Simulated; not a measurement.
# Sb2Au2Eu2, a composed functional: a self-consistent calculation at fixed positions

Program: an electronic-structure code (development build), plane waves with its own PAW datasets. The cell is strained, with displaced atoms. It was generated, and needn't be a real material.

## Input

Lengths are in Å, energies in eV and positions fractional. Keys for the starting density, mixing and convergence are left out.

```yaml
crystal:
  lattice:
    - [2.310648, 4.003143, 0.015127]
    - [-2.423113, 4.068074, -0.003963]
    - [0.034696, 0.011715, 8.411125]
  atoms:
    - { symbol: Sb, position: [0.312907, 0.334259, 0.245572] }
    - { symbol: Sb, position: [0.604984, 0.677341, 0.748105] }
    - { symbol: Au, position: [0.440817, 0.292288, 0.759354] }
    - { symbol: Au, position: [0.66143, 0.694599, 0.25181] }
    - { symbol: Eu, position: [0.896284, 0.116395, 0.00156] }
    - { symbol: Eu, position: [0.982823, 0.014862, 0.493176] }
kpoints:
  mp_grid: { grid: [5, 4, 2], shift: [0.0, 0.0, 0.0] }
magnetization:
  spin_polarized: false
scf:
  occupations: { method: fermi_dirac, width: 0.0162 }
  lower_state_search: "off"
hamiltonian:
  pseudopotentials: { kind: paw }
  xc: { exchange: { rpbe: 0.18, pbe: 0.82 }, correlation: vwn5 }
basis:
  ecutwfc: 420
```

## Result

- Free energy: -57253.9553 eV per cell, -9542.3259 eV per atom (its zero depends on the PAW datasets)
- Energy extrapolated to zero smearing: -57253.9388 eV per cell
- Valence electrons: 102
- k-points at the start of the run: 22
- Spin: not polarised

Electrons near each atom are the smooth valence density's integral over a sphere (radii in Å: Sb 1.40, Au 1.40, Eu 1.40). The spheres may overlap, only waves up to 11 Å⁻¹ are summed, and the values aren't ionic charges.

| Atom | Electrons |
|---|---|
| Sb 1 | 13.34 |
| Sb 2 | 13.54 |
| Au 3 | 18.22 |
| Au 4 | 17.99 |
| Eu 5 | 14.82 |
| Eu 6 | 14.74 |

Long-wave Fourier components of the smooth valence density, as its integral over the cell times exp(-iG·r), in electrons:

| h k l | d, Å | Re | Im |
|---|---|---|---|
| 0 0 1 | 8.411 | 1.08 | -0.83 |
| 0 0 2 | 4.205 | -27.2 | 2.00 |
| 0 1 0 | 4.132 | 1.73 | -9.26 |
| 1 1 0 | 4.034 | 4.62 | 0.20 |
| 1 0 0 | 4.034 | -12.6 | 12.2 |
| 0 1 -1 | 3.717 | -10.8 | -9.08 |
| 0 1 1 | 3.700 | 4.52 | -6.69 |
| 1 0 1 | 3.649 | -2.23 | -5.32 |
| 1 1 1 | 3.642 | -5.97 | 10.8 |
| 1 1 -1 | 3.633 | 5.64 | -10.3 |
| 1 0 -1 | 3.625 | -3.60 | 15.0 |
| 0 1 -2 | 2.956 | 31.1 | -7.94 |
| 0 1 2 | 2.939 | 32.5 | -6.82 |
| 1 0 2 | 2.924 | 43.7 | 3.44 |

A later search on this cell and these settings reached a state 2.6 meV per atom lower, so the state above isn't the ground state.
